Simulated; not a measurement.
# Cl8, a composed functional: a self-consistent calculation at fixed positions

Program: an electronic-structure code (development build), plane waves with its own PAW datasets. The cell is strained, with displaced atoms. It was generated, and needn't be a real material.

## Input

Lengths are in Å, energies in eV and positions fractional. Keys for the starting density, mixing and convergence are left out.

```yaml
crystal:
  lattice:
    - [-6.543393, -0.15976, 0.037591]
    - [-0.211477, -8.3326, 0.105907]
    - [-0.026988, -0.057441, 4.460235]
  atoms:
    - { symbol: Cl, position: [0.995351, 0.894906, 0.126996] }
    - { symbol: Cl, position: [0.481533, 0.89413, 0.62643] }
    - { symbol: Cl, position: [0.986265, 0.60304, 0.625949] }
    - { symbol: Cl, position: [0.535049, 0.591609, 0.185532] }
    - { symbol: Cl, position: [0.998687, 0.087134, 0.872638] }
    - { symbol: Cl, position: [0.499548, 0.125991, 0.369482] }
    - { symbol: Cl, position: [0.003186, 0.402543, 0.377357] }
    - { symbol: Cl, position: [0.510556, 0.41765, 0.871704] }
kpoints:
  mp_grid: { grid: [3, 2, 4], shift: [0.0, 0.5, 0.0] }
magnetization:
  spin_polarized: false
scf:
  occupations: { method: fermi_dirac }
  lower_state_search: "off"
hamiltonian:
  pseudopotentials: { kind: paw }
  xc: { exchange: pbe, correlation: none }
basis:
  ecutwfc: 420
```

## Result

- Free energy: -8490.5888 eV per cell, -1061.3236 eV per atom (its zero depends on the PAW datasets)
- Energy extrapolated to zero smearing: -8490.5869 eV per cell
- Valence electrons: 56
- k-points at the start of the run: 12
- Spin: not polarised

Electrons near each atom are the smooth valence density's integral over a sphere (radii in Å: Cl 1.28). The spheres may overlap, only waves up to 11 Å⁻¹ are summed, and the values aren't ionic charges.

| Atom | Electrons |
|---|---|
| Cl 1 | 6.27 |
| Cl 2 | 5.98 |
| Cl 3 | 6.16 |
| Cl 4 | 6.13 |
| Cl 5 | 6.27 |
| Cl 6 | 5.98 |
| Cl 7 | 6.16 |
| Cl 8 | 6.12 |

Long-wave Fourier components of the smooth valence density, as its integral over the cell times exp(-iG·r), in electrons:

| h k l | d, Å | Re | Im |
|---|---|---|---|
| 0 1 0 | 8.323 | -1.17 | 0.48 |
| 1 0 0 | 6.537 | 0.18 | 1.60 |
| 1 1 0 | 5.269 | 0.73 | -0.96 |
| 1 -1 0 | 5.021 | 1.68 | -2.85 |
| 0 0 1 | 4.459 | -1.55 | -1.01 |
| 0 2 0 | 4.162 | 11.9 | -0.11 |
| 0 1 1 | 3.972 | 1.04 | 1.01 |
| 0 1 -1 | 3.890 | 1.97 | -1.18 |
| 1 0 1 | 3.702 | 1.89 | 1.79 |
| 1 0 -1 | 3.665 | 0.43 | -0.08 |
| 1 2 0 | 3.592 | 2.19 | 1.07 |
| 1 1 1 | 3.446 | 17.1 | 0.77 |
| 1 -2 0 | 3.434 | -0.56 | -0.03 |
| 1 1 -1 | 3.363 | 15.8 | 0.35 |

This state isn't known to be the ground state.
